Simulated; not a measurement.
# InBi2O6, PBE: a self-consistent calculation at fixed positions

Program: an electronic-structure code (development build), plane waves with its own PAW datasets. The cell is a known structure type with other elements put in, then strained and with its atoms displaced. It was generated, and needn't be a real material.

## Input

Lengths are in Å, energies in eV and positions fractional. Keys for the starting density, mixing and convergence are left out.

```yaml
crystal:
  lattice:
    - [2.636954, 4.554868, 0.035904]
    - [-2.656246, 4.566006, -0.032433]
    - [0.069331, 0.002033, 5.23358]
  atoms:
    - { symbol: In, position: [0.984087, 0.035653, 0.989662] }
    - { symbol: Bi, position: [0.311484, 0.34246, 0.511299] }
    - { symbol: Bi, position: [0.660917, 0.655719, 0.509157] }
    - { symbol: O, position: [0.374879, 0.593737, 0.291642] }
    - { symbol: O, position: [0.007476, 0.372832, 0.312102] }
    - { symbol: O, position: [0.618535, 0.020424, 0.288053] }
    - { symbol: O, position: [0.974541, 0.647639, 0.695184] }
    - { symbol: O, position: [0.647284, 0.361819, 0.702935] }
    - { symbol: O, position: [0.367544, 0.000203, 0.719142] }
kpoints:
  mp_grid: { grid: [4, 4, 4], shift: [0.5, 0.5, 0.5] }
magnetization:
  spin_polarized: false
scf:
  occupations: { method: fermi_dirac }
  lower_state_search: "off"
hamiltonian:
  pseudopotentials: { kind: paw }
  xc: pbe
basis:
  ecutwfc: 420
```

## Result

- Free energy: -33783.8601 eV per cell, -3753.7622 eV per atom (its zero depends on the PAW datasets)
- Energy extrapolated to zero smearing: -33783.8264 eV per cell
- Valence electrons: 79
- k-points at the start of the run: 32
- Spin: not polarised

Electrons near each atom are the smooth valence density's integral over a sphere (radii in Å: In 1.40, Bi 1.40, O 0.95). The spheres may overlap, only waves up to 11 Å⁻¹ are summed, and the values aren't ionic charges.

| Atom | Electrons |
|---|---|
| In 1 | 11.12 |
| Bi 2 | 14.08 |
| Bi 3 | 13.92 |
| O 4 | 5.79 |
| O 5 | 5.90 |
| O 6 | 5.69 |
| O 7 | 5.87 |
| O 8 | 5.82 |
| O 9 | 5.77 |

Long-wave Fourier components of the smooth valence density, as its integral over the cell times exp(-iG·r), in electrons:

| h k l | d, Å | Re | Im |
|---|---|---|---|
| 0 0 1 | 5.232 | -22.0 | 2.16 |
| 0 1 0 | 4.586 | -6.52 | -3.59 |
| 1 0 0 | 4.569 | -3.95 | 0.92 |
| 1 1 0 | 4.560 | -4.96 | -1.18 |
| 0 1 -1 | 3.487 | 21.3 | -2.52 |
| 1 0 1 | 3.481 | 14.9 | 1.85 |
| 1 1 1 | 3.439 | 20.1 | -0.64 |
| 1 1 -1 | 3.436 | 15.9 | -0.28 |
| 0 1 1 | 3.411 | 18.7 | 0.03 |
| 1 0 -1 | 3.403 | 17.0 | 0.13 |
| 1 -1 0 | 2.646 | 8.89 | 1.98 |
| 1 2 0 | 2.641 | 7.66 | -1.95 |
| 2 1 0 | 2.631 | 8.25 | 1.92 |
| 0 0 2 | 2.616 | -0.30 | -0.49 |

This state isn't known to be the ground state.
